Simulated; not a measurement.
# Cr3Si6, PBE: a self-consistent calculation at fixed positions

Program: an electronic-structure code (development build), plane waves with its own PAW datasets. The cell is strained, with displaced atoms. It was generated, and needn't be a real material.

## Input

Lengths are in Å, energies in eV and positions fractional. Keys for the starting density, mixing and convergence are left out.

```yaml
crystal:
  lattice:
    - [2.248775, 3.716389, 0.0211]
    - [-2.292606, 3.741696, -0.015727]
    - [0.052893, 0.004455, 6.179928]
  atoms:
    - { symbol: Cr, position: [0.447196, 0.00784, 0.829813] }
    - { symbol: Cr, position: [0.997055, 0.527562, 0.166867] }
    - { symbol: Cr, position: [0.510909, 0.488325, 0.504862] }
    - { symbol: Si, position: [0.185315, 0.681398, 0.835223] }
    - { symbol: Si, position: [0.362927, 0.823265, 0.172742] }
    - { symbol: Si, position: [0.138022, 0.201037, 0.480866] }
    - { symbol: Si, position: [0.81807, 0.340912, 0.841582] }
    - { symbol: Si, position: [0.686795, 0.151544, 0.140338] }
    - { symbol: Si, position: [0.823009, 0.833046, 0.508904] }
kpoints:
  mp_grid: { grid: [5, 5, 3], shift: [0.0, 0.5, 0.5] }
magnetization:
  spin_polarized: false
scf:
  occupations: { method: fermi_dirac, width: 0.0461 }
  lower_state_search: "off"
hamiltonian:
  pseudopotentials: { kind: paw }
  xc: pbe
basis:
  ecutwfc: 420
```

## Result

- Free energy: -13949.8386 eV per cell, -1549.9821 eV per atom (its zero depends on the PAW datasets)
- Energy extrapolated to zero smearing: -13949.8362 eV per cell
- Valence electrons: 66
- k-points at the start of the run: 38
- Spin: not polarised

Electrons near each atom are the smooth valence density's integral over a sphere (radii in Å: Cr 1.40, Si 1.40). The spheres may overlap, only waves up to 11 Å⁻¹ are summed, and the values aren't ionic charges.

| Atom | Electrons |
|---|---|
| Cr 1 | 14.21 |
| Cr 2 | 14.17 |
| Cr 3 | 14.08 |
| Si 4 | 4.15 |
| Si 5 | 4.08 |
| Si 6 | 4.01 |
| Si 7 | 4.11 |
| Si 8 | 4.03 |
| Si 9 | 3.93 |

Long-wave Fourier components of the smooth valence density, as the integral over the cell of the density times exp(-iG·r), in electrons:

| h k l | d, Å | Re | Im |
|---|---|---|---|
| 0 0 1 | 6.179 | 0.24 | 0.47 |
| 0 1 0 | 3.898 | -9.09 | 0.67 |
| 1 0 0 | 3.859 | -8.64 | -2.09 |
| 1 1 0 | 3.729 | -8.29 | -1.66 |
| 0 1 -1 | 3.317 | 7.07 | -13.4 |
| 1 0 1 | 3.295 | 11.7 | -17.3 |
| 0 1 1 | 3.277 | 10.8 | 16.1 |
| 1 0 -1 | 3.251 | 5.83 | 13.2 |
| 1 1 1 | 3.195 | -12.9 | 0.32 |
| 1 1 -1 | 3.190 | -19.8 | -1.45 |
| 0 0 2 | 3.090 | -0.01 | -0.67 |
| 0 1 -2 | 2.437 | -9.59 | -14.7 |
| 1 0 2 | 2.430 | -4.73 | -9.86 |
| 0 1 2 | 2.406 | -6.27 | 11.8 |

This state isn't known to be the ground state. Spin polarisation was switched off, and a magnetic state may lie much lower.
